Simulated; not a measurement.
# Ba2Ti2O6, r2SCAN: a self-consistent calculation at fixed positions

Program: an electronic-structure code (development build), plane waves with its own PAW datasets. The cell matches entry 9014492 of the Crystallography Open Database, at 1.012 times its volume per atom.

## Input

Lengths are in Å, energies in eV and positions fractional. Keys for the starting density, mixing and convergence are left out.

```yaml
crystal:
  lattice:
    - [-3.99935454, -2.84904305, 2.85913482]
    - [-3.99935454, 2.84904305, -2.85913482]
    - [0.0, 2.84904305, 2.85913482]
  atoms:
    - { symbol: Ba, position: [0.0, 0.0, 0.0] }
    - { symbol: Ba, position: [0.5, 0.5, 0.0] }
    - { symbol: Ti, position: [0.0085, 0.4915, 0.517] }
    - { symbol: Ti, position: [0.5085, 0.9915, 0.517] }
    - { symbol: O, position: [0.2445, 0.7555, 0.489] }
    - { symbol: O, position: [0.7445, 0.2555, 0.489] }
    - { symbol: O, position: [0.246165, 0.253835, 0.50453] }
    - { symbol: O, position: [0.746165, 0.753835, 0.50453] }
    - { symbol: O, position: [0.002265, 0.497735, 0.99233] }
    - { symbol: O, position: [0.502265, 0.997735, 0.99233] }
kpoints:
  mp_grid: { grid: [3, 3, 5], shift: [0.5, 0.5, 0.5] }
magnetization:
  spin_polarized: false
scf:
  occupations: { method: fermi_dirac, width: 0.1327 }
hamiltonian:
  pseudopotentials: { kind: paw }
  xc: r2scan
basis:
  ecutwfc: 500
```

## Result

- Free energy: -20367.5915 eV per cell, -2036.7592 eV per atom (its zero depends on the PAW datasets)
- Energy extrapolated to zero smearing: -20367.5915 eV per cell
- Valence electrons: 80
- k-points at the start of the run: 16
- Spin: not polarised

Electrons near each atom are the smooth valence density's integral over a sphere (radii in Å: Ba 1.40, Ti 1.40, O 0.95). The spheres may overlap, only waves up to 11 Å⁻¹ are summed, and the values aren't ionic charges.

| Atom | Electrons |
|---|---|
| Ba 1 | 7.43 |
| Ba 2 | 7.43 |
| Ti 3 | 11.63 |
| Ti 4 | 11.63 |
| O 5 | 5.73 |
| O 6 | 5.73 |
| O 7 | 5.73 |
| O 8 | 5.73 |
| O 9 | 5.73 |
| O 10 | 5.73 |

Long-wave Fourier components of the smooth valence density, as its integral over the cell times exp(-iG·r), in electrons:

| h k l | d, Å | Re | Im |
|---|---|---|---|
| 0 0 1 | 4.036 | -17.0 | 1.95 |
| 1 -1 0 | 4.036 | -17.0 | 1.95 |
| 1 1 0 | 3.999 | -17.0 | 0.00 |
| 1 -1 1 | 2.859 | 10.7 | -2.12 |
| 1 -1 -1 | 2.849 | 11.1 | 0.00 |
| 2 0 0 | 2.841 | 11.0 | -2.78 |
| 0 2 0 | 2.841 | 11.0 | 2.78 |
| 1 1 1 | 2.841 | 11.0 | -2.78 |
| 1 1 -1 | 2.841 | 11.0 | 2.78 |
| 2 0 1 | 2.326 | 14.6 | 3.78 |
| 0 2 -1 | 2.326 | 14.6 | -3.78 |
| 2 0 -1 | 2.321 | 14.3 | 0.00 |
| 0 2 1 | 2.321 | 14.3 | 0.00 |
| 0 0 2 | 2.018 | 29.8 | -0.90 |

This state isn't known to be the ground state.
